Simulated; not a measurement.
# In2Sb4S8I2, a composed functional: a self-consistent calculation at fixed positions

Program: an electronic-structure code (development build), plane waves with its own PAW datasets. The cell is a known structure type with other elements put in, then strained and with its atoms displaced. It was generated, and needn't be a real material.

## Input

Lengths are in Å, energies in eV and positions fractional. Keys for the starting density, mixing and convergence are left out.

```yaml
crystal:
  lattice:
    - [-0.005232, 3.769037, 0.0534]
    - [10.249356, -1.898017, 0.082214]
    - [-4.847773, 1.749863, -10.314805]
  atoms:
    - { symbol: In, position: [0.166571, 0.907407, 0.552675] }
    - { symbol: In, position: [0.838274, 0.112673, 0.429066] }
    - { symbol: Sb, position: [0.477009, 0.682233, 0.782031] }
    - { symbol: Sb, position: [0.50052, 0.313891, 0.225916] }
    - { symbol: Sb, position: [0.784925, 0.684493, 0.0813] }
    - { symbol: Sb, position: [0.19148, 0.30818, 0.905983] }
    - { symbol: S, position: [0.171189, 0.496317, 0.147217] }
    - { symbol: S, position: [0.880413, 0.497091, 0.867161] }
    - { symbol: S, position: [0.43625, 0.821858, 0.009945] }
    - { symbol: S, position: [0.596897, 0.193917, 0.978517] }
    - { symbol: S, position: [0.008313, 0.861248, 0.775513] }
    - { symbol: S, position: [0.942692, 0.132727, 0.212746] }
    - { symbol: I, position: [0.604428, 0.691749, 0.477205] }
    - { symbol: I, position: [0.403155, 0.323337, 0.529484] }
    - { symbol: S, position: [0.289763, 0.916024, 0.358223] }
    - { symbol: S, position: [0.742232, 0.070627, 0.641666] }
kpoints:
  mp_grid: { grid: [5, 2, 2], shift: [0.0, 0.0, 0.0] }
magnetization:
  spin_polarized: false
scf:
  occupations: { method: cold, width: 0.2329 }
  lower_state_search: "off"
hamiltonian:
  pseudopotentials: { kind: paw }
  xc:
    exchange: { pbe: { weight: 1.0, kappa: 0.552, mu: 0.1291 } }
    correlation: pbe
basis:
  ecutwfc: 420
```

## Result

- Free energy: -58551.6238 eV per cell, -3659.4765 eV per atom (its zero depends on the PAW datasets)
- Energy extrapolated to zero smearing: -58551.6238 eV per cell
- Valence electrons: 168
- k-points at the start of the run: 12
- Spin: not polarised

Electrons near each atom are the smooth valence density's integral over a sphere (radii in Å: In 1.40, Sb 1.40, S 1.32, I 1.40). The spheres may overlap, only waves up to 11 Å⁻¹ are summed, and the values aren't ionic charges.

| Atom | Electrons |
|---|---|
| In 1 | 11.84 |
| In 2 | 11.55 |
| Sb 3 | 13.01 |
| Sb 4 | 12.92 |
| Sb 5 | 12.96 |
| Sb 6 | 12.97 |
| S 7 | 5.17 |
| S 8 | 5.32 |
| S 9 | 5.32 |
| S 10 | 5.31 |
| S 11 | 5.19 |
| S 12 | 5.26 |
| I 13 | 15.19 |
| I 14 | 15.18 |
| S 15 | 5.42 |
| S 16 | 5.40 |

Long-wave Fourier components of the smooth valence density, as its integral over the cell times exp(-iG·r), in electrons:

| h k l | d, Å | Re | Im |
|---|---|---|---|
| 0 0 1 | 10.286 | -12.0 | 0.38 |
| 0 1 0 | 9.232 | -4.94 | -0.81 |
| 0 1 -1 | 9.112 | -8.06 | 1.10 |
| 0 1 1 | 5.742 | -34.7 | -0.71 |
| 0 1 -2 | 5.656 | -3.43 | 2.13 |
| 0 0 2 | 5.143 | 26.3 | 2.80 |
| 0 2 -1 | 5.123 | -3.39 | -2.30 |
| 0 2 0 | 4.616 | -38.0 | 1.16 |
| 0 2 -2 | 4.556 | -14.9 | 5.14 |
| 0 1 2 | 3.840 | 10.8 | 2.97 |
| 0 1 -3 | 3.797 | -24.1 | 1.31 |
| 1 0 0 | 3.698 | -20.7 | 0.48 |
| 1 -1 1 | 3.682 | -19.7 | 1.92 |
| 0 2 1 | 3.660 | -9.89 | -2.47 |

This state isn't known to be the ground state.
